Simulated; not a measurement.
# NbPd3, r2SCAN: a self-consistent calculation at fixed positions

Program: an electronic-structure code (development build), plane waves with its own PAW datasets. The cell matches entry 1538101 of the Crystallography Open Database, at 1.041 times its volume per atom.

## Input

Lengths are in Å, energies in eV and positions fractional. Keys for the starting density, mixing and convergence are left out.

```yaml
crystal:
  lattice:
    - [-1.97402425, 1.97402425, 4.0103861]
    - [1.97402425, -1.97402425, 4.0103861]
    - [1.97402425, 1.97402425, -4.0103861]
  atoms:
    - { symbol: Nb, position: [0.0, 0.0, 0.0] }
    - { symbol: Pd, position: [0.75, 0.25, 0.5] }
    - { symbol: Pd, position: [0.25, 0.75, 0.5] }
    - { symbol: Pd, position: [0.5, 0.5, 0.0] }
kpoints:
  mp_grid: { grid: [5, 5, 6], shift: [0.0, 0.0, 0.5] }
magnetization:
  spin_polarized: false
scf:
  occupations: { method: gaussian, width: 0.108 }
  lower_state_search: "off"
hamiltonian:
  pseudopotentials: { kind: paw }
  xc: r2scan
basis:
  ecutwfc: 500
```

## Result

- Free energy: -25522.6058 eV per cell, -6380.6515 eV per atom (its zero depends on the PAW datasets)
- Energy extrapolated to zero smearing: -25522.5988 eV per cell
- Valence electrons: 67
- k-points at the start of the run: 45
- Spin: not polarised

Electrons near each atom are the smooth valence density's integral over a sphere (radii in Å: Nb 1.40, Pd 1.40). The spheres may overlap, only waves up to 11 Å⁻¹ are summed, and the values aren't ionic charges.

| Atom | Electrons |
|---|---|
| Nb 1 | 11.17 |
| Pd 2 | 17.47 |
| Pd 3 | 17.47 |
| Pd 4 | 17.49 |

Long-wave Fourier components of the smooth valence density, as its integral over the cell times exp(-iG·r), in electrons:

| h k l | d, Å | Re | Im |
|---|---|---|---|
| 1 1 -1 | 4.010 | -5.30 | 0.00 |
| 0 1 0 | 3.542 | -5.21 | 0.00 |
| 0 1 -1 | 3.542 | -5.21 | 0.00 |
| 1 0 0 | 3.542 | -5.21 | 0.00 |
| 1 0 -1 | 3.542 | -5.21 | 0.00 |
| 0 0 1 | 2.792 | -4.82 | 0.00 |
| 1 -1 0 | 2.792 | -4.82 | 0.00 |
| 0 2 -1 | 2.291 | 31.3 | 0.00 |
| 1 1 0 | 2.291 | 31.3 | 0.00 |
| 1 1 -2 | 2.291 | 31.3 | 0.00 |
| 2 0 -1 | 2.291 | 31.3 | 0.00 |
| 1 2 -2 | 2.214 | -4.14 | 0.00 |
| 1 2 -1 | 2.214 | -4.14 | 0.00 |
| 2 1 -2 | 2.214 | -4.14 | 0.00 |

This state isn't known to be the ground state.
